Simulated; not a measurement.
# CuNiO2, revPBE: a self-consistent calculation at fixed positions

Program: an electronic-structure code (development build), plane waves with its own PAW datasets. The cell is a known structure type with other elements put in, then strained and with its atoms displaced. It was generated, and needn't be a real material.

## Input

Lengths are in Å, energies in eV and positions fractional. Keys for the starting density, mixing and convergence are left out.

```yaml
crystal:
  lattice:
    - [0.678999, -2.707878, -0.002891]
    - [5.159013, 2.68653, 0.036468]
    - [-0.659955, 1.278882, 2.38794]
  atoms:
    - { symbol: Cu, position: [0.043767, 0.008694, 0.017289], spin: 1.0 }
    - { symbol: Ni, position: [0.021841, 0.499692, 0.519291], spin: 2.0 }
    - { symbol: O, position: [0.233765, 0.340616, 0.081567], spin: 0.0 }
    - { symbol: O, position: [0.765647, 0.660013, 0.894424], spin: 0.0 }
kpoints:
  mp_grid: { grid: [8, 3, 7], shift: [0.0, 0.0, 0.5] }
magnetization:
  spin_polarized: true
scf:
  occupations: { method: fermi_dirac, width: 0.0444 }
hamiltonian:
  pseudopotentials: { kind: paw }
  xc: revpbe
basis:
  ecutwfc: 420
```

## Result

- Free energy: -13606.3512 eV per cell, -3401.5878 eV per atom (its zero depends on the PAW datasets)
- Energy extrapolated to zero smearing: -13606.3459 eV per cell
- Valence electrons: 49
- k-points at the start of the run: 85
- Spin: collinear
- Total spin moment of the cell: about 0.8 μB

Electrons near each atom are the smooth valence density's integral over a sphere (radii in Å: Cu 1.40, Ni 1.38, O 0.95). The spheres may overlap, only waves up to 11 Å⁻¹ are summed, and the values aren't ionic charges. The spin moments are the program's own, from other spheres that don't overlap.

| Atom | Electrons | Spin moment, μB |
|---|---|---|
| Cu 1 | 18.79 | 0.01 |
| Ni 2 | 19.70 | 0.59 |
| O 3 | 5.83 | 0.07 |
| O 4 | 5.79 | 0.08 |

Long-wave Fourier components of the smooth valence density, as its integral over the cell times exp(-iG·r), in electrons:

| h k l | d, Å | Re | Im |
|---|---|---|---|
| 0 1 0 | 5.609 | -4.87 | -0.96 |
| 0 2 0 | 2.805 | 23.5 | -1.48 |
| 1 0 -1 | 2.394 | 5.48 | -2.29 |
| 0 0 1 | 2.389 | 7.11 | 0.51 |
| 1 -1 0 | 2.384 | 6.56 | -1.13 |
| 1 0 0 | 2.326 | 24.5 | -5.03 |
| 1 -1 -1 | 2.324 | 26.5 | -1.77 |
| 0 1 -1 | 2.309 | 24.3 | 2.07 |
| 0 1 1 | 2.101 | 16.6 | -3.66 |
| 1 1 -1 | 2.098 | 16.0 | -2.26 |
| 1 -2 0 | 2.082 | 16.3 | -3.49 |
| 1 1 0 | 1.972 | -4.86 | -2.25 |
| 1 -2 -1 | 1.964 | -4.72 | -0.04 |
| 0 2 -1 | 1.948 | -3.96 | -0.89 |

This state isn't known to be the ground state.
